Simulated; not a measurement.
# Mg, a composed functional: a self-consistent calculation at fixed positions

Program: an electronic-structure code (development build), plane waves with its own PAW datasets. The system is an isolated atom, molecule or cluster in a periodic box.

## Input

Lengths are in Å, energies in eV and positions fractional. Keys for the starting density, mixing and convergence are left out.

```yaml
crystal:
  lattice:
    - [10.61798, 0.0, 0.0]
    - [0.0, 9.947289, 0.0]
    - [0.0, 0.0, 11.180668]
  atoms:
    - { symbol: Mg, position: [0.683965, 0.452171, 0.623173] }
kpoints:
  mp_grid: { grid: [1, 1, 1], shift: [0.0, 0.0, 0.0] }
magnetization:
  spin_polarized: false
scf:
  occupations: { method: fermi_dirac, width: 0.1339 }
  lower_state_search: "off"
hamiltonian:
  pseudopotentials: { kind: paw }
  xc:
    exchange: { pbe: { weight: 1.0, kappa: 1.134, mu: 0.1429 } }
    correlation: pbesol
basis:
  ecutwfc: 420
```

## Result

- Free energy: -1914.2086 eV per cell, -1914.2086 eV per atom (its zero depends on the PAW datasets)
- Energy extrapolated to zero smearing: -1914.2086 eV per cell
- Valence electrons: 10
- k-points at the start of the run: 1
- Spin: not polarised

Electrons near each atom are the smooth valence density's integral over a sphere (radii in Å: Mg 1.40). The spheres may overlap, only waves up to 11 Å⁻¹ are summed, and the values aren't ionic charges.

| Atom | Electrons |
|---|---|
| Mg 1 | 8.70 |

Long-wave Fourier components of the smooth valence density, as its integral over the cell times exp(-iG·r), in electrons:

| h k l | d, Å | Re | Im |
|---|---|---|---|
| 0 0 1 | 11.181 | -6.87 | 6.71 |
| 1 0 0 | 10.618 | -3.85 | 8.75 |
| 0 1 0 | 9.947 | -9.08 | -2.81 |
| 1 0 1 | 7.699 | -3.24 | -8.63 |
| 1 0 -1 | 7.699 | 8.56 | -3.44 |
| 0 1 1 | 7.432 | 8.16 | -4.18 |
| 0 1 -1 | 7.432 | 4.37 | 8.07 |
| 1 1 0 | 7.259 | 6.00 | -6.90 |
| 1 -1 0 | 7.259 | 1.04 | -9.08 |
| 1 1 1 | 6.089 | 0.52 | 8.84 |
| 1 1 -1 | 6.089 | -8.82 | 0.72 |
| 1 -1 1 | 6.089 | 5.42 | 6.99 |
| 1 -1 -1 | 6.089 | -6.87 | 5.58 |
| 0 0 2 | 5.590 | 0.20 | -8.69 |

This state isn't known to be the ground state.
